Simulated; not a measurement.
# Cu2S6Sr2, a composed functional: a self-consistent calculation at fixed positions

Program: an electronic-structure code (development build), plane waves with its own PAW datasets. The cell is a known structure type with other elements put in, at an estimated volume. It was generated, and needn't be a real material.

## Input

Lengths are in Å, energies in eV and positions fractional. Keys for the starting density, mixing and convergence are left out.

```yaml
crystal:
  lattice:
    - [6.54359536, 0.0, 0.0]
    - [-3.27179718, 5.66692197, 0.0]
    - [0.0, 0.0, 5.61571439]
  atoms:
    - { symbol: Cu, position: [0.0, 0.0, 0.0] }
    - { symbol: Cu, position: [0.0, 0.0, 0.5] }
    - { symbol: S, position: [0.1655, 0.331, 0.25] }
    - { symbol: S, position: [0.8345, 0.1655, 0.75] }
    - { symbol: S, position: [0.669, 0.8345, 0.25] }
    - { symbol: S, position: [0.8345, 0.669, 0.75] }
    - { symbol: S, position: [0.1655, 0.8345, 0.25] }
    - { symbol: S, position: [0.331, 0.1655, 0.75] }
    - { symbol: Sr, position: [0.3333, 0.6667, 0.75] }
    - { symbol: Sr, position: [0.6666, 0.3333, 0.25] }
kpoints:
  mp_grid: { grid: [3, 3, 3], shift: [0.0, 0.0, 0.5] }
magnetization:
  spin_polarized: false
scf:
  occupations: { method: fermi_dirac }
  lower_state_search: "off"
hamiltonian:
  pseudopotentials: { kind: paw }
  xc: { exchange: r2scan, correlation: pbe }
basis:
  ecutwfc: 500
```

## Result

- Free energy: -25813.5153 eV per cell, -2581.3515 eV per atom (its zero depends on the PAW datasets)
- Energy extrapolated to zero smearing: -25813.3452 eV per cell
- Valence electrons: 94
- k-points at the start of the run: 8
- Spin: not polarised

Electrons near each atom are the smooth valence density's integral over a sphere (radii in Å: Cu 1.40, S 1.32, Sr 1.40). The spheres may overlap, only waves up to 11 Å⁻¹ are summed, and the values aren't ionic charges.

| Atom | Electrons |
|---|---|
| Cu 1 | 18.90 |
| Cu 2 | 18.90 |
| S 3 | 5.29 |
| S 4 | 5.29 |
| S 5 | 5.29 |
| S 6 | 5.29 |
| S 7 | 5.29 |
| S 8 | 5.29 |
| Sr 9 | 7.88 |
| Sr 10 | 7.88 |

Long-wave Fourier components of the smooth valence density, as its integral over the cell times exp(-iG·r), in electrons:

| h k l | d, Å | Re | Im |
|---|---|---|---|
| 0 1 0 | 5.667 | 32.2 | 0.00 |
| 1 0 0 | 5.667 | 32.2 | 0.00 |
| 1 -1 0 | 5.667 | 32.2 | 0.00 |
| 0 1 1 | 3.989 | -3.99 | 0.00 |
| 0 1 -1 | 3.989 | 3.99 | 0.00 |
| 1 0 1 | 3.989 | 3.99 | 0.00 |
| 1 0 -1 | 3.989 | -3.99 | 0.00 |
| 1 -1 1 | 3.989 | -3.99 | 0.00 |
| 1 -1 -1 | 3.989 | 3.99 | 0.00 |
| 1 1 0 | 3.272 | 33.7 | 0.00 |
| 1 -2 0 | 3.272 | 33.7 | 0.00 |
| 2 -1 0 | 3.272 | 33.7 | 0.01 |
| 0 2 0 | 2.833 | 16.9 | 0.00 |
| 2 0 0 | 2.833 | 16.9 | 0.00 |

This state isn't known to be the ground state.
